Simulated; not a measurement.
# Ag2AsKO4, r2SCAN: a self-consistent calculation at fixed positions

Program: an electronic-structure code (development build), plane waves with its own PAW datasets. The cell is strained, with displaced atoms. It was generated, and needn't be a real material.

## Input

Lengths are in Å, energies in eV and positions fractional. Keys for the starting density, mixing and convergence are left out.

```yaml
crystal:
  lattice:
    - [-2.804062, 3.007207, 3.561434]
    - [2.787128, -2.740723, 3.325174]
    - [2.997594, 2.934256, -3.33929]
  atoms:
    - { symbol: Ag, position: [0.263685, 0.750641, 0.511381] }
    - { symbol: Ag, position: [0.760111, 0.257663, 0.512802] }
    - { symbol: As, position: [0.993215, 0.004949, 0.96175] }
    - { symbol: K, position: [0.498452, 0.511039, 0.994141] }
    - { symbol: O, position: [0.038717, 0.709133, 0.00349] }
    - { symbol: O, position: [0.298663, 0.300982, 0.330824] }
    - { symbol: O, position: [0.703895, 0.055141, 0.016157] }
    - { symbol: O, position: [0.969618, 0.995502, 0.669059] }
kpoints:
  mp_grid: { grid: [4, 4, 4], shift: [0.5, 0.0, 0.5] }
magnetization:
  spin_polarized: false
scf:
  occupations: { method: methfessel_paxton, width: 0.0132 }
  lower_state_search: "off"
hamiltonian:
  pseudopotentials: { kind: paw }
  xc: r2scan
basis:
  ecutwfc: 500
```

## Result

- Free energy: -23886.5767 eV per cell, -2985.8221 eV per atom (its zero depends on the PAW datasets)
- Energy extrapolated to zero smearing: -23886.5767 eV per cell
- Valence electrons: 86
- k-points at the start of the run: 32
- Spin: not polarised

Electrons near each atom are the smooth valence density's integral over a sphere (radii in Å: Ag 1.40, As 1.40, K 1.40, O 0.95). The spheres may overlap, only waves up to 11 Å⁻¹ are summed, and the values aren't ionic charges.

| Atom | Electrons |
|---|---|
| Ag 1 | 17.96 |
| Ag 2 | 18.05 |
| As 3 | 17.29 |
| K 4 | 7.87 |
| O 5 | 5.81 |
| O 6 | 5.69 |
| O 7 | 5.73 |
| O 8 | 6.07 |

Long-wave Fourier components of the smooth valence density, as its integral over the cell times exp(-iG·r), in electrons:

| h k l | d, Å | Re | Im |
|---|---|---|---|
| 1 0 0 | 4.664 | 12.3 | 0.21 |
| 1 0 -1 | 4.440 | 12.3 | -2.31 |
| 0 1 0 | 4.402 | 11.9 | -1.48 |
| 0 1 -1 | 4.324 | 11.9 | -2.25 |
| 0 0 1 | 4.278 | -7.27 | 4.64 |
| 1 -1 0 | 4.003 | -7.54 | 3.31 |
| 1 1 -1 | 3.436 | -14.0 | -1.98 |
| 1 -1 1 | 2.959 | 29.7 | -0.07 |
| 1 -1 -1 | 2.888 | 30.3 | -1.65 |
| 1 1 0 | 2.745 | 38.4 | 9.36 |
| 2 0 -1 | 2.685 | 36.2 | -16.0 |
| 1 1 -2 | 2.617 | 35.1 | 9.16 |
| 1 0 1 | 2.578 | 2.09 | 11.3 |
| 0 2 -1 | 2.536 | 32.2 | -14.6 |

This state isn't known to be the ground state.
